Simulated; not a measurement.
# Cr4Sb4, r2SCAN with spin-orbit coupling: a self-consistent calculation at fixed positions

Program: an electronic-structure code (development build), plane waves with its own PAW datasets. The cell matches entry 9008889 of the Crystallography Open Database, at 1.033 times its volume per atom.

## Input

Lengths are in Å, energies in eV and positions fractional. Keys for the starting density, mixing and convergence are left out.

```yaml
crystal:
  lattice:
    - [0.0, 7.192012, 0.0]
    - [4.152314, 0.0, 0.0]
    - [0.0, 0.0, 5.498681]
  atoms:
    - { symbol: Cr, position: [0.0, 0.0, 0.0], spin: 3, spin_axis: [0.0, 0.0, 1.0] }
    - { symbol: Cr, position: [0.5, 0.5, 0.0], spin: 3, spin_axis: [0.0, 0.0, 1.0] }
    - { symbol: Cr, position: [0.0, 0.0, 0.5], spin: 3, spin_axis: [0.0, 0.0, 1.0] }
    - { symbol: Cr, position: [0.5, 0.5, 0.5], spin: 3, spin_axis: [0.0, 0.0, 1.0] }
    - { symbol: Sb, position: [0.333335, 0.999995, 0.25] }
    - { symbol: Sb, position: [0.833335, 0.499995, 0.25] }
    - { symbol: Sb, position: [0.166665, 0.499995, 0.75] }
    - { symbol: Sb, position: [0.666665, 0.999995, 0.75] }
kpoints:
  mp_grid: { grid: [3, 4, 4], shift: [0.5, 0.5, 0.5] }
magnetization:
  noncollinear: true
  spin_orbit: true
scf:
  occupations: { method: fermi_dirac }
hamiltonian:
  pseudopotentials: { kind: paw_fr }
  xc: r2scan
basis:
  ecutwfc: 500
```

## Result

- Free energy: -39480.5925 eV per cell, -4935.0741 eV per atom (its zero depends on the PAW datasets)
- Energy extrapolated to zero smearing: -39480.5390 eV per cell
- Valence electrons: 116
- k-points at the start of the run: 8
- Spin: spinor wavefunctions
- Total spin moment of the cell: about (0.0, 0.0, 12.3) μB

Electrons near each atom are the smooth valence density's integral over a sphere (radii in Å: Cr 1.40, Sb 1.40). The spheres may overlap, only waves up to 11 Å⁻¹ are summed, and the values aren't ionic charges. The spin moments are the program's own, under a smooth weight round each atom that overlaps its neighbours', so an atom can show some of a neighbour's spin and they needn't add up to the total.

| Atom | Electrons | Spin moment (x, y, z), μB |
|---|---|---|
| Cr 1 | 13.28 | 0.00, 0.00, 2.95 |
| Cr 2 | 13.28 | 0.00, 0.00, 2.95 |
| Cr 3 | 13.28 | 0.00, 0.00, 2.95 |
| Cr 4 | 13.28 | 0.00, 0.00, 2.95 |
| Sb 5 | 13.28 | 0.00, 0.00, -0.16 |
| Sb 6 | 13.28 | 0.00, 0.00, -0.16 |
| Sb 7 | 13.28 | 0.00, 0.00, -0.16 |
| Sb 8 | 13.28 | 0.00, 0.00, -0.16 |

Long-wave Fourier components of the smooth valence density, as its integral over the cell times exp(-iG·r), in electrons:

| h k l | d, Å | Re | Im |
|---|---|---|---|
| 1 1 0 | 3.596 | 21.4 | 0.00 |
| 1 -1 0 | 3.596 | 21.4 | 0.00 |
| 2 0 0 | 3.596 | 21.4 | 0.00 |
| 1 1 1 | 3.010 | -30.9 | 0.00 |
| 1 1 -1 | 3.010 | 30.9 | 0.00 |
| 1 -1 1 | 3.010 | -30.9 | 0.00 |
| 1 -1 -1 | 3.010 | 30.9 | 0.00 |
| 2 0 1 | 3.010 | 30.9 | 0.00 |
| 2 0 -1 | 3.010 | -30.9 | 0.00 |
| 0 0 2 | 2.749 | 2.24 | 0.00 |
| 1 1 2 | 2.184 | 42.0 | 0.00 |
| 1 1 -2 | 2.184 | 42.0 | 0.00 |
| 1 -1 2 | 2.184 | 42.0 | 0.00 |
| 1 -1 -2 | 2.184 | 42.0 | 0.00 |

This state isn't known to be the ground state.
